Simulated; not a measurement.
# K4Se8As4Sn, a composed functional: a self-consistent calculation at fixed positions

Program: an electronic-structure code (development build), plane waves with its own PAW datasets. The cell is a crystal's, with a point defect. It was generated, and needn't be a real material.

## Input

Lengths are in Å, energies in eV and positions fractional. Keys for the starting density, mixing and convergence are left out.

```yaml
crystal:
  lattice:
    - [6.610333, 0.237169, 0.061779]
    - [-1.866198, 12.687661, -0.136625]
    - [-1.989715, -1.743926, 6.089714]
  atoms:
    - { symbol: K, position: [0.840485, 0.993604, 0.42026] }
    - { symbol: Se, position: [0.656146, 0.20901, 0.243633] }
    - { symbol: Se, position: [0.236649, 0.229486, 0.748436] }
    - { symbol: Se, position: [0.672418, 0.724481, 0.289992] }
    - { symbol: K, position: [0.20911, 0.268962, 0.171866] }
    - { symbol: As, position: [0.276857, 0.674738, 0.15307] }
    - { symbol: As, position: [0.294799, 0.956746, 0.022556] }
    - { symbol: Se, position: [0.01364, 0.998031, 0.02437] }
    - { symbol: Se, position: [0.132516, 0.730095, 0.781486] }
    - { symbol: Se, position: [0.399757, 0.517789, 0.520228] }
    - { symbol: Se, position: [0.373493, 0.985157, 0.721171] }
    - { symbol: K, position: [0.899059, 0.517504, 0.448554] }
    - { symbol: As, position: [0.584687, 0.164019, 0.824655] }
    - { symbol: Se, position: [0.111901, 0.467243, 0.942119] }
    - { symbol: As, position: [0.49067, 0.447682, 0.878988] }
    - { symbol: K, position: [0.706296, 0.752225, 0.785612] }
    - { symbol: Sn, position: [0.090067, 0.770435, 0.297203] }
kpoints:
  mp_grid: { grid: [3, 2, 3], shift: [0.0, 0.0, 0.0] }
magnetization:
  spin_polarized: false
scf:
  occupations: { method: fermi_dirac }
  lower_state_search: "off"
hamiltonian:
  pseudopotentials: { kind: paw }
  xc:
    exchange: { pbe: { weight: 1.0, kappa: 1.275, mu: 0.1914 } }
    correlation: lyp
basis:
  ecutwfc: 420
```

## Result

- Free energy: -75187.5655 eV per cell, -4422.7980 eV per atom (its zero depends on the PAW datasets)
- Energy extrapolated to zero smearing: -75187.4864 eV per cell
- Valence electrons: 238
- k-points at the start of the run: 10
- Spin: not polarised

Electrons near each atom are the smooth valence density's integral over a sphere (radii in Å: K 1.40, Se 1.40, As 1.40, Sn 1.40). The spheres may overlap, only waves up to 11 Å⁻¹ are summed, and the values aren't ionic charges.

| Atom | Electrons |
|---|---|
| K 1 | 7.84 |
| Se 2 | 14.90 |
| Se 3 | 14.93 |
| Se 4 | 15.03 |
| K 5 | 7.90 |
| As 6 | 14.42 |
| As 7 | 14.48 |
| Se 8 | 15.48 |
| Se 9 | 14.95 |
| Se 10 | 14.88 |
| Se 11 | 15.17 |
| K 12 | 7.84 |
| As 13 | 13.90 |
| Se 14 | 14.87 |
| As 15 | 13.59 |
| K 16 | 7.89 |
| Sn 17 | 12.58 |

Long-wave Fourier components of the smooth valence density, as its integral over the cell times exp(-iG·r), in electrons:

| h k l | d, Å | Re | Im |
|---|---|---|---|
| 0 1 0 | 12.262 | 3.79 | 14.8 |
| 1 0 0 | 6.193 | -11.0 | -45.5 |
| 0 1 -1 | 6.169 | -4.65 | -12.3 |
| 0 2 0 | 6.131 | -2.14 | -16.9 |
| 0 0 1 | 6.092 | 34.8 | 10.4 |
| 1 -1 0 | 6.010 | -0.83 | -16.6 |
| 1 0 -1 | 5.329 | -20.1 | -12.9 |
| 1 1 0 | 5.146 | 13.2 | 28.5 |
| 0 2 -1 | 5.069 | 14.0 | -15.6 |
| 1 1 -1 | 5.026 | 8.23 | 24.0 |
| 0 1 1 | 4.944 | 34.9 | -6.92 |
| 1 -2 0 | 4.845 | -13.2 | -28.3 |
| 1 -1 -1 | 4.760 | -25.6 | -10.6 |
| 1 2 -1 | 4.178 | 17.8 | 16.4 |

This state isn't known to be the ground state.
